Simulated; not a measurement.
# KSmS2, a composed functional: a self-consistent calculation at fixed positions

Program: an electronic-structure code (development build), plane waves with its own PAW datasets. The cell is disordered. It was generated, and needn't be a real material.

## Input

Lengths are in Å, energies in eV and positions fractional. Keys for the starting density, mixing and convergence are left out.

```yaml
crystal:
  lattice:
    - [4.423222, 0.527398, 0.803069]
    - [0.025978, 5.83794, 0.481819]
    - [-2.719584, -0.268777, 4.214403]
  atoms:
    - { symbol: K, position: [0.860441, 0.175191, 0.052049] }
    - { symbol: Sm, position: [0.079503, 0.547908, 0.60329] }
    - { symbol: S, position: [0.420986, 0.838028, 0.028995] }
    - { symbol: S, position: [0.55906, 0.013233, 0.467887] }
kpoints:
  mp_grid: { grid: [4, 3, 4], shift: [0.5, 0.0, 0.5] }
magnetization:
  spin_polarized: false
scf:
  occupations: { method: fermi_dirac }
  lower_state_search: standard
hamiltonian:
  pseudopotentials: { kind: paw }
  xc: { exchange: r2scan, correlation: pbe }
basis:
  ecutwfc: 500
```

## Result

- Free energy: -11608.6591 eV per cell, -2902.1648 eV per atom (its zero depends on the PAW datasets)
- Energy extrapolated to zero smearing: -11608.5973 eV per cell
- Valence electrons: 37
- k-points at the start of the run: 24
- Spin: not polarised

Electrons near each atom are the smooth valence density's integral over a sphere (radii in Å: K 1.40, Sm 1.40, S 1.32). The spheres may overlap, only waves up to 11 Å⁻¹ are summed, and the values aren't ionic charges.

| Atom | Electrons |
|---|---|
| K 1 | 7.92 |
| Sm 2 | 13.64 |
| S 3 | 5.28 |
| S 4 | 5.25 |

Long-wave Fourier components of the smooth valence density, as its integral over the cell times exp(-iG·r), in electrons:

| h k l | d, Å | Re | Im |
|---|---|---|---|
| 0 1 0 | 5.789 | -1.43 | 1.15 |
| 0 0 1 | 4.621 | -3.03 | 3.38 |
| 1 0 0 | 4.126 | 6.47 | -0.82 |
| 1 0 -1 | 3.939 | -8.20 | -0.30 |
| 0 1 1 | 3.745 | 5.58 | -11.8 |
| 1 1 0 | 3.631 | -4.54 | 4.10 |
| 0 1 -1 | 3.491 | 11.5 | 3.54 |
| 1 1 -1 | 3.392 | 18.1 | -5.97 |
| 1 -1 0 | 3.142 | -16.1 | 8.78 |
| 1 -1 -1 | 3.136 | 4.54 | 7.59 |
| 0 2 0 | 2.895 | 5.39 | -7.14 |
| 1 0 1 | 2.611 | 0.70 | 8.33 |
| 1 2 0 | 2.560 | 4.32 | -10.9 |
| 0 2 1 | 2.536 | -8.36 | 6.29 |

This state isn't known to be the ground state.
